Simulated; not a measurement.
# ScCrRb2F6, r2SCAN: a self-consistent calculation at fixed positions

Program: an electronic-structure code (development build), plane waves with its own PAW datasets. The cell is a known structure type with other elements put in, at an estimated volume. It was generated, and needn't be a real material.

## Input

Lengths are in Å, energies in eV and positions fractional. Keys for the starting density, mixing and convergence are left out.

```yaml
crystal:
  lattice:
    - [0.0, 4.26797222, 4.26797222]
    - [4.26797222, 0.0, 4.26797222]
    - [4.26797222, 4.26797222, 0.0]
  atoms:
    - { symbol: Sc, position: [0.5, 0.5, 0.5] }
    - { symbol: Cr, position: [0.0, 0.0, 0.0] }
    - { symbol: Rb, position: [0.25, 0.25, 0.25] }
    - { symbol: Rb, position: [0.75, 0.75, 0.75] }
    - { symbol: F, position: [0.766, 0.234, 0.234] }
    - { symbol: F, position: [0.234, 0.766, 0.234] }
    - { symbol: F, position: [0.234, 0.766, 0.766] }
    - { symbol: F, position: [0.766, 0.234, 0.766] }
    - { symbol: F, position: [0.234, 0.234, 0.766] }
    - { symbol: F, position: [0.766, 0.766, 0.234] }
kpoints:
  mp_grid: { grid: [4, 4, 4], shift: [0.0, 0.0, 0.0] }
magnetization:
  spin_polarized: false
scf:
  occupations: { method: gaussian, width: 0.0489 }
  lower_state_search: "off"
hamiltonian:
  pseudopotentials: { kind: paw }
  xc: r2scan
basis:
  ecutwfc: 500
```

## Result

- Free energy: -16948.3697 eV per cell, -1694.8370 eV per atom (its zero depends on the PAW datasets)
- Energy extrapolated to zero smearing: -16948.3542 eV per cell
- Valence electrons: 85
- k-points at the start of the run: 8
- Spin: not polarised

Electrons near each atom are the smooth valence density's integral over a sphere (radii in Å: Sc 1.40, Cr 1.40, Rb 1.40, F 0.96). The spheres may overlap, only waves up to 11 Å⁻¹ are summed, and the values aren't ionic charges.

| Atom | Electrons |
|---|---|
| Sc 1 | 9.45 |
| Cr 2 | 13.87 |
| Rb 3 | 7.46 |
| Rb 4 | 7.46 |
| F 5 | 6.75 |
| F 6 | 6.75 |
| F 7 | 6.75 |
| F 8 | 6.75 |
| F 9 | 6.75 |
| F 10 | 6.75 |

Long-wave Fourier components of the smooth valence density, as its integral over the cell times exp(-iG·r), in electrons:

| h k l | d, Å | Re | Im |
|---|---|---|---|
| 0 0 1 | 4.928 | 7.20 | 0.00 |
| 0 1 0 | 4.928 | 7.20 | 0.00 |
| 1 0 0 | 4.928 | 7.20 | 0.00 |
| 1 1 1 | 4.928 | 7.20 | 0.00 |
| 0 1 1 | 4.268 | 20.2 | 0.00 |
| 1 0 1 | 4.268 | 20.2 | 0.00 |
| 1 1 0 | 4.268 | 20.2 | 0.00 |
| 0 1 -1 | 3.018 | 13.6 | 0.00 |
| 1 0 -1 | 3.018 | 13.6 | 0.00 |
| 1 1 2 | 3.018 | 13.6 | 0.00 |
| 1 2 1 | 3.018 | 13.6 | 0.00 |
| 1 -1 0 | 3.018 | 13.6 | 0.00 |
| 2 1 1 | 3.018 | 13.6 | 0.00 |
| 0 1 2 | 2.574 | 1.95 | 0.00 |

This state isn't known to be the ground state.
